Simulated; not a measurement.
# Ba2V2F8, a composed functional: a self-consistent calculation at fixed positions

Program: an electronic-structure code (development build), plane waves with its own PAW datasets. The cell is a known structure type with other elements put in, at an estimated volume. It was generated, and needn't be a real material.

## Input

Lengths are in Å, energies in eV and positions fractional. Keys for the starting density, mixing and convergence are left out.

```yaml
crystal:
  lattice:
    - [4.1288917, 0.0, 0.0]
    - [2.06444585, -7.25983213, 0.0]
    - [0.0, 0.0, -5.82232653]
  atoms:
    - { symbol: Ba, position: [0.85166, 0.29668, 0.4658] }
    - { symbol: Ba, position: [0.14834, 0.70332, 0.9658] }
    - { symbol: V, position: [0.41447, 0.17106, 0.0] }
    - { symbol: V, position: [0.58553, 0.82894, 0.5] }
    - { symbol: F, position: [0.3045, 0.391, 0.1955] }
    - { symbol: F, position: [0.6955, 0.609, 0.6955] }
    - { symbol: F, position: [0.3347, 0.3306, 0.735] }
    - { symbol: F, position: [0.6653, 0.6694, 0.235] }
    - { symbol: F, position: [0.4755, 0.049, 0.3108] }
    - { symbol: F, position: [0.5245, 0.951, 0.8108] }
    - { symbol: F, position: [0.9211, 0.1578, 0.0092] }
    - { symbol: F, position: [0.0789, 0.8422, 0.5092] }
kpoints:
  mp_grid: { grid: [5, 3, 3], shift: [0.5, 0.5, 0.5] }
magnetization:
  spin_polarized: false
scf:
  occupations: { method: fermi_dirac }
  lower_state_search: "off"
hamiltonian:
  pseudopotentials: { kind: paw }
  xc: { exchange: r2scan, correlation: pbe }
basis:
  ecutwfc: 500
```

## Result

- Free energy: -24254.4122 eV per cell, -2021.2010 eV per atom (its zero depends on the PAW datasets)
- Energy extrapolated to zero smearing: -24254.1397 eV per cell
- Valence electrons: 102
- k-points at the start of the run: 16
- Spin: not polarised

Electrons near each atom are the smooth valence density's integral over a sphere (radii in Å: Ba 1.40, V 1.40, F 0.96). The spheres may overlap, only waves up to 11 Å⁻¹ are summed, and the values aren't ionic charges.

| Atom | Electrons |
|---|---|
| Ba 1 | 7.35 |
| Ba 2 | 7.35 |
| V 3 | 12.82 |
| V 4 | 12.82 |
| F 5 | 6.80 |
| F 6 | 6.80 |
| F 7 | 6.81 |
| F 8 | 6.81 |
| F 9 | 6.82 |
| F 10 | 6.82 |
| F 11 | 6.77 |
| F 12 | 6.77 |

Long-wave Fourier components of the smooth valence density, as its integral over the cell times exp(-iG·r), in electrons:

| h k l | d, Å | Re | Im |
|---|---|---|---|
| 0 1 0 | 7.260 | 9.86 | 0.00 |
| 0 1 1 | 4.542 | -3.13 | -18.1 |
| 0 1 -1 | 4.542 | 3.13 | -18.1 |
| 1 0 0 | 3.971 | -22.5 | 0.00 |
| 1 1 0 | 3.971 | -22.5 | 0.00 |
| 0 2 0 | 3.630 | -17.0 | 0.00 |
| 1 0 1 | 3.281 | -0.30 | -11.9 |
| 1 0 -1 | 3.281 | 0.30 | -11.9 |
| 1 1 1 | 3.281 | 0.30 | 11.9 |
| 1 1 -1 | 3.281 | -0.30 | 11.9 |
| 1 2 0 | 3.141 | 5.60 | 0.00 |
| 1 -1 0 | 3.141 | 5.60 | 0.00 |
| 0 2 1 | 3.080 | -4.91 | -23.3 |
| 0 2 -1 | 3.080 | 4.91 | -23.3 |

This state isn't known to be the ground state.
